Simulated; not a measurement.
# V2O2, r2SCAN +U: a self-consistent calculation at fixed positions

Program: an electronic-structure code (development build), plane waves with its own PAW datasets. The cell is a known structure type with other elements put in, at an estimated volume. It was generated, and needn't be a real material.

## Input

Lengths are in Å, energies in eV and positions fractional. Keys for the starting density, mixing and convergence are left out.

```yaml
crystal:
  lattice:
    - [4.3923435, 2.19617175, 2.19617175]
    - [2.19617175, 4.3923435, 2.19617175]
    - [2.19617175, 2.19617175, 4.3923435]
  atoms:
    - { symbol: V, position: [0.0, 0.0, 0.0], spin: 3.0 }
    - { symbol: V, position: [0.5, 0.5, 0.5], spin: -3.0 }
    - { symbol: O, position: [0.25, 0.25, 0.25] }
    - { symbol: O, position: [0.75, 0.75, 0.75] }
kpoints:
  mp_grid: { grid: [7, 7, 7], shift: [0.0, 0.0, 0.0] }
magnetization:
  spin_polarized: true
scf:
  occupations: { method: fermi_dirac }
hamiltonian:
  pseudopotentials: { kind: paw }
  xc: r2scan
  hubbard:
    projectors: all-electron-ortho-atomic
    sites: [{ species: V, l: d, u_eff: 2.22 }]
basis:
  ecutwfc: 500
```

## Result

- Free energy: -6973.2114 eV per cell, -1743.3028 eV per atom (its zero depends on the PAW datasets)
- Energy extrapolated to zero smearing: -6973.2114 eV per cell
- Valence electrons: 38
- k-points at the start of the run: 44
- Spin: collinear
- Total spin moment of the cell: about 0.0 μB

Electrons near each atom are the smooth valence density's integral over a sphere (radii in Å: V 1.40, O 0.95). The spheres may overlap, only waves up to 11 Å⁻¹ are summed, and the values aren't ionic charges. The spin moments are the program's own, from other spheres that don't overlap.

| Atom | Electrons | Spin moment, μB |
|---|---|---|
| V 1 | 12.20 | 2.30 |
| V 2 | 12.20 | -2.30 |
| O 3 | 5.78 | 0.00 |
| O 4 | 5.78 | 0.00 |

Long-wave Fourier components of the smooth valence density, as its integral over the cell times exp(-iG·r), in electrons:

| h k l | d, Å | Re | Im |
|---|---|---|---|
| 0 1 1 | 2.536 | 6.82 | 0.00 |
| 1 0 1 | 2.536 | 6.82 | 0.00 |
| 1 1 0 | 2.536 | 6.82 | 0.00 |
| 2 2 2 | 2.536 | 6.83 | 0.00 |
| 1 1 2 | 2.196 | 19.8 | 0.00 |
| 1 2 1 | 2.196 | 19.8 | 0.00 |
| 2 1 1 | 2.196 | 19.8 | 0.00 |
| 0 1 -1 | 1.553 | 12.0 | 0.00 |
| 1 0 -1 | 1.553 | 12.0 | 0.00 |
| 1 -1 0 | 1.553 | 12.0 | 0.00 |
| 2 3 3 | 1.553 | 12.0 | 0.00 |
| 3 2 3 | 1.553 | 12.0 | 0.00 |
| 3 3 2 | 1.553 | 12.0 | 0.00 |
| 0 0 2 | 1.324 | 3.22 | 0.00 |

This state isn't known to be the ground state.
